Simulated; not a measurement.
# CAu3, r2SCAN: a self-consistent calculation at fixed positions

Program: an electronic-structure code (development build), plane waves with its own PAW datasets. The cell is a crystal's, with a point defect. It was generated, and needn't be a real material.

## Input

Lengths are in Å, energies in eV and positions fractional. Keys for the starting density, mixing and convergence are left out.

```yaml
crystal:
  lattice:
    - [4.336709, 9.0e-06, 0.000922]
    - [9.0e-06, 4.333524, 0.00026]
    - [0.000922, 0.00026, 4.334157]
  atoms:
    - { symbol: C, position: [0.47695, 0.48678, 0.493868] }
    - { symbol: Au, position: [0.996935, 0.521502, 0.506684] }
    - { symbol: Au, position: [0.489896, 0.997099, 0.500204] }
    - { symbol: Au, position: [0.500994, 0.497001, 0.985077] }
kpoints:
  mp_grid: { grid: [4, 4, 4], shift: [0.5, 0.0, 0.0] }
magnetization:
  spin_polarized: false
scf:
  occupations: { method: fermi_dirac }
  lower_state_search: "off"
hamiltonian:
  pseudopotentials: { kind: paw }
  xc: r2scan
basis:
  ecutwfc: 500
```

## Result

- Free energy: -39738.6069 eV per cell, -9934.6517 eV per atom (its zero depends on the PAW datasets)
- Energy extrapolated to zero smearing: -39738.5726 eV per cell
- Valence electrons: 61
- k-points at the start of the run: 32
- Spin: not polarised

Electrons near each atom are the smooth valence density's integral over a sphere (radii in Å: C 1.06, Au 1.40). The spheres may overlap, only waves up to 11 Å⁻¹ are summed, and the values aren't ionic charges.

| Atom | Electrons |
|---|---|
| C 1 | 3.86 |
| Au 2 | 17.88 |
| Au 3 | 17.88 |
| Au 4 | 17.88 |

Long-wave Fourier components of the smooth valence density, as its integral over the cell times exp(-iG·r), in electrons:

| h k l | d, Å | Re | Im |
|---|---|---|---|
| 1 0 0 | 4.337 | -17.8 | -1.00 |
| 0 0 1 | 4.334 | -17.9 | 1.92 |
| 0 1 0 | 4.333 | -17.7 | 1.74 |
| 1 0 1 | 3.066 | -9.62 | 0.41 |
| 1 1 0 | 3.065 | -9.55 | 1.11 |
| 1 -1 0 | 3.065 | -9.46 | -2.53 |
| 1 0 -1 | 3.065 | -9.56 | 1.50 |
| 0 1 1 | 3.065 | -9.74 | -3.35 |
| 0 1 -1 | 3.064 | -9.63 | -0.33 |
| 1 1 1 | 2.503 | 27.3 | -0.22 |
| 1 -1 1 | 2.503 | 27.3 | 2.01 |
| 1 -1 -1 | 2.502 | 27.1 | 1.15 |
| 1 1 -1 | 2.502 | 27.3 | -1.07 |
| 2 0 0 | 2.168 | 25.4 | 1.61 |

This state isn't known to be the ground state.
